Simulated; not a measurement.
# Re2B4, r2SCAN: a self-consistent calculation at fixed positions

Program: an electronic-structure code (development build), plane waves with its own PAW datasets. The cell matches entry 2310090 of the Crystallography Open Database, at 0.994 times its volume per atom.

## Input

Lengths are in Å, energies in eV and positions fractional. Keys for the starting density, mixing and convergence are left out.

```yaml
crystal:
  lattice:
    - [2.893819, 0.0, 0.0]
    - [-1.4469095, 2.50611711, 0.0]
    - [0.0, 0.0, 7.46206156]
  atoms:
    - { symbol: Re, position: [0.3333, 0.6667, 0.25] }
    - { symbol: Re, position: [0.6666, 0.3333, 0.75] }
    - { symbol: B, position: [0.3333, 0.6667, 0.548] }
    - { symbol: B, position: [0.6666, 0.3333, 0.048] }
    - { symbol: B, position: [0.3333, 0.6667, 0.952] }
    - { symbol: B, position: [0.6667, 0.3334, 0.452] }
kpoints:
  mp_grid: { grid: [7, 7, 3], shift: [0.0, 0.0, 0.5] }
magnetization:
  spin_polarized: false
scf:
  occupations: { method: fermi_dirac }
  lower_state_search: "off"
hamiltonian:
  pseudopotentials: { kind: paw }
  xc: r2scan
basis:
  ecutwfc: 500
```

## Result

- Free energy: -22390.6217 eV per cell, -3731.7703 eV per atom (its zero depends on the PAW datasets)
- Energy extrapolated to zero smearing: -22390.6022 eV per cell
- Valence electrons: 42
- k-points at the start of the run: 74
- Spin: not polarised

Electrons near each atom are the smooth valence density's integral over a sphere (radii in Å: Re 1.40, B 1.15). The spheres may overlap, only waves up to 11 Å⁻¹ are summed, and the values aren't ionic charges.

| Atom | Electrons |
|---|---|
| Re 1 | 14.23 |
| Re 2 | 14.23 |
| B 3 | 3.48 |
| B 4 | 3.48 |
| B 5 | 3.48 |
| B 6 | 3.48 |

Long-wave Fourier components of the smooth valence density, as its integral over the cell times exp(-iG·r), in electrons:

| h k l | d, Å | Re | Im |
|---|---|---|---|
| 0 0 2 | 3.731 | -14.0 | 0.00 |
| 1 0 0 | 2.506 | -8.63 | 0.00 |
| 1 -1 0 | 2.506 | -8.63 | 0.00 |
| 0 1 0 | 2.506 | -8.63 | 0.00 |
| 1 0 1 | 2.376 | -9.64 | 0.00 |
| 1 0 -1 | 2.376 | 9.64 | 0.00 |
| 1 -1 1 | 2.376 | 9.64 | 0.00 |
| 1 -1 -1 | 2.376 | -9.64 | 0.00 |
| 0 1 1 | 2.376 | 9.65 | 0.00 |
| 0 1 -1 | 2.376 | -9.65 | 0.00 |
| 1 0 2 | 2.080 | 3.85 | 0.00 |
| 1 0 -2 | 2.080 | 3.85 | 0.00 |
| 1 -1 2 | 2.080 | 3.85 | 0.00 |
| 1 -1 -2 | 2.080 | 3.85 | 0.00 |

This state isn't known to be the ground state.
